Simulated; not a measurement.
# Ti2S2, r2SCAN: a self-consistent calculation at fixed positions

Program: an electronic-structure code (development build), plane waves with its own PAW datasets. The cell is a known structure type with other elements put in, at an estimated volume. It was generated, and needn't be a real material.

## Input

Lengths are in Å, energies in eV and positions fractional. Keys for the starting density, mixing and convergence are left out.

```yaml
crystal:
  lattice:
    - [2.64501264, 2.64501264, 0.0]
    - [-2.64501264, 2.64501264, 0.0]
    - [0.0, 0.0, 5.29002528]
  atoms:
    - { symbol: Ti, position: [0.0, 0.0, 0.0], spin: 2.0 }
    - { symbol: Ti, position: [0.5, 0.5, 0.5], spin: -2.0 }
    - { symbol: S, position: [0.0, 0.0, 0.5] }
    - { symbol: S, position: [0.5, 0.5, 0.0] }
kpoints:
  mp_grid: { grid: [5, 5, 4], shift: [0.5, 0.5, 0.0] }
magnetization:
  spin_polarized: true
scf:
  occupations: { method: gaussian, width: 0.0115 }
hamiltonian:
  pseudopotentials: { kind: paw }
  xc: r2scan
basis:
  ecutwfc: 500
```

## Result

- Free energy: -6825.6613 eV per cell, -1706.4153 eV per atom (its zero depends on the PAW datasets)
- Energy extrapolated to zero smearing: -6825.6613 eV per cell
- Valence electrons: 36
- k-points at the start of the run: 51 (the crystal's symmetry wasn't imposed)
- Spin: collinear
- Total spin moment of the cell: about 0.0 μB

Electrons near each atom are the smooth valence density's integral over a sphere (radii in Å: Ti 1.40, S 1.32). The spheres may overlap, only waves up to 11 Å⁻¹ are summed, and the values aren't ionic charges. The spin moments are the program's own, from other spheres that don't overlap.

| Atom | Electrons | Spin moment, μB |
|---|---|---|
| Ti 1 | 10.67 | 1.35 |
| Ti 2 | 10.66 | -1.33 |
| S 3 | 5.48 | 0.00 |
| S 4 | 5.48 | 0.01 |

Long-wave Fourier components of the smooth valence density, as the integral over the cell of the density times exp(-iG·r), in electrons:

| h k l | d, Å | Re | Im |
|---|---|---|---|
| 0 1 1 | 3.054 | 9.31 | 0.00 |
| 0 1 -1 | 3.054 | 9.31 | 0.00 |
| 1 0 1 | 3.054 | 9.30 | 0.00 |
| 1 0 -1 | 3.054 | 9.30 | 0.00 |
| 0 0 2 | 2.645 | 17.1 | 0.00 |
| 1 1 0 | 2.645 | 17.3 | 0.00 |
| 1 -1 0 | 2.645 | 17.3 | 0.00 |
| 1 1 1 | 2.366 | -0.08 | 0.00 |
| 1 1 -1 | 2.366 | 0.09 | 0.00 |
| 1 -1 1 | 2.366 | 0.09 | 0.00 |
| 1 -1 -1 | 2.366 | -0.08 | 0.00 |
| 0 1 2 | 2.160 | -0.06 | 0.00 |
| 0 1 -2 | 2.160 | 0.06 | 0.00 |
| 0 2 0 | 1.870 | 10.1 | 0.00 |

This state isn't known to be the ground state.
